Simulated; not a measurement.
# Na4Ag2Sb2, a composed functional: a self-consistent calculation at fixed positions

Program: an electronic-structure code (development build), plane waves with its own PAW datasets. The cell is a known structure type with other elements put in, at an estimated volume, with no exact symmetry. It was generated, and needn't be a real material.

## Input

Lengths are in Å, energies in eV and positions fractional. Keys for the starting density, mixing and convergence are left out.

```yaml
crystal:
  lattice:
    - [4.76336887, 4.04835891, -0.02325001]
    - [4.71822475, -3.99528017, -0.02290801]
    - [0.02867663, 0.0002502, -5.85049199]
  atoms:
    - { symbol: Na, position: [0.682563, 0.967829, 0.778445] }
    - { symbol: Na, position: [0.291418, 0.069158, 0.288375] }
    - { symbol: Na, position: [0.94858, 0.689364, 0.2549] }
    - { symbol: Na, position: [0.0296, 0.329777, 0.736561] }
    - { symbol: Ag, position: [0.474931, 0.426278, 0.986007] }
    - { symbol: Ag, position: [0.459681, 0.473087, 0.461831] }
    - { symbol: Sb, position: [0.241828, 0.762149, 0.773379] }
    - { symbol: Sb, position: [0.820917, 0.198397, 0.218922] }
kpoints:
  mp_grid: { grid: [3, 3, 3], shift: [0.5, 0.0, 0.5] }
magnetization:
  spin_polarized: false
scf:
  occupations: { method: methfessel_paxton, width: 0.0247 }
  lower_state_search: "off"
hamiltonian:
  pseudopotentials: { kind: paw }
  xc: { exchange: b88, correlation: pbe }
basis:
  ecutwfc: 420
```

## Result

- Free energy: -34184.1803 eV per cell, -4273.0225 eV per atom (its zero depends on the PAW datasets)
- Energy extrapolated to zero smearing: -34184.1803 eV per cell
- Valence electrons: 104
- k-points at the start of the run: 14
- Spin: not polarised

Electrons near each atom are the smooth valence density's integral over a sphere (radii in Å: Na 1.40, Ag 1.40, Sb 1.40). The spheres may overlap, only waves up to 11 Å⁻¹ are summed, and the values aren't ionic charges.

| Atom | Electrons |
|---|---|
| Na 1 | 8.22 |
| Na 2 | 8.24 |
| Na 3 | 8.22 |
| Na 4 | 8.23 |
| Ag 5 | 18.09 |
| Ag 6 | 18.01 |
| Sb 7 | 13.16 |
| Sb 8 | 13.16 |

Long-wave Fourier components of the smooth valence density, as the integral over the cell of the density times exp(-iG·r), in electrons:

| h k l | d, Å | Re | Im |
|---|---|---|---|
| 1 0 0 | 6.168 | -16.9 | -7.59 |
| 0 1 0 | 6.100 | -18.6 | -11.2 |
| 0 0 1 | 5.850 | 3.41 | -2.36 |
| 1 1 0 | 4.740 | 32.1 | 14.4 |
| 1 0 1 | 4.258 | 10.0 | 1.68 |
| 0 1 1 | 4.236 | -10.9 | -3.86 |
| 1 0 -1 | 4.231 | -11.1 | 7.60 |
| 0 1 -1 | 4.209 | 14.6 | -2.92 |
| 1 -1 0 | 4.022 | 7.26 | 2.66 |
| 1 1 1 | 3.701 | 2.89 | 3.44 |
| 1 1 -1 | 3.666 | 3.64 | 6.43 |
| 1 -1 1 | 3.314 | -21.5 | -10.7 |
| 1 -1 -1 | 3.314 | 14.8 | 7.62 |
| 2 0 0 | 3.084 | 10.2 | 16.3 |

This state isn't known to be the ground state.
